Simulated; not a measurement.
# Y2Ge2Pt2, PBEsol: a self-consistent calculation at fixed positions

Program: an electronic-structure code (development build), plane waves with its own PAW datasets. The cell is a known structure type with other elements put in, then strained and with its atoms displaced. It was generated, and needn't be a real material.

## Input

Lengths are in Å, energies in eV and positions fractional. Keys for the starting density, mixing and convergence are left out.

```yaml
crystal:
  lattice:
    - [4.231802, 0.108484, 0.06856]
    - [1.976091, -5.140298, 0.042953]
    - [-0.097576, 0.009578, -5.624457]
  atoms:
    - { symbol: "Y", position: [0.278916, 0.394055, 0.735767] }
    - { symbol: "Y", position: [0.653299, 0.635657, 0.265711] }
    - { symbol: Ge, position: [0.556413, 0.777505, 0.778214] }
    - { symbol: Ge, position: [0.451997, 0.164334, 0.302327] }
    - { symbol: Pt, position: [0.961475, 0.008351, 0.996221] }
    - { symbol: Pt, position: [0.970119, 0.024848, 0.51278] }
kpoints:
  mp_grid: { grid: [5, 4, 3], shift: [0.5, 0.0, 0.0] }
magnetization:
  spin_polarized: false
scf:
  occupations: { method: fermi_dirac }
  lower_state_search: "off"
hamiltonian:
  pseudopotentials: { kind: paw }
  xc: pbesol
basis:
  ecutwfc: 420
```

## Result

- Free energy: -40869.5086 eV per cell, -6811.5848 eV per atom (its zero depends on the PAW datasets)
- Energy extrapolated to zero smearing: -40869.4486 eV per cell
- Valence electrons: 86
- k-points at the start of the run: 31
- Spin: not polarised

Electrons near each atom are the smooth valence density's integral over a sphere (radii in Å: Y 1.40, Ge 1.40, Pt 1.40). The spheres may overlap, only waves up to 11 Å⁻¹ are summed, and the values aren't ionic charges.

| Atom | Electrons |
|---|---|
| Y 1 | 8.90 |
| Y 2 | 8.89 |
| Ge 3 | 13.03 |
| Ge 4 | 13.24 |
| Pt 5 | 16.91 |
| Pt 6 | 17.04 |

Long-wave Fourier components of the smooth valence density, as the integral over the cell of the density times exp(-iG·r), in electrons:

| h k l | d, Å | Re | Im |
|---|---|---|---|
| 0 0 1 | 5.622 | -3.38 | 2.08 |
| 0 1 0 | 5.189 | 26.3 | -0.49 |
| 1 0 0 | 3.987 | -0.13 | 5.18 |
| 1 1 0 | 3.844 | 7.66 | 0.14 |
| 0 1 -1 | 3.822 | 9.78 | 9.18 |
| 0 1 1 | 3.804 | -10.5 | 3.16 |
| 1 0 -1 | 3.300 | -1.94 | -0.98 |
| 1 1 -1 | 3.222 | -2.74 | -3.91 |
| 1 0 1 | 3.207 | 5.29 | 5.43 |
| 1 1 1 | 3.126 | 6.29 | 0.27 |
| 0 0 2 | 2.811 | -5.22 | 7.88 |
| 1 -1 0 | 2.749 | 26.6 | 8.95 |
| 1 2 0 | 2.610 | 34.8 | 3.35 |
| 0 2 0 | 2.595 | 5.79 | -8.68 |

This state isn't known to be the ground state.
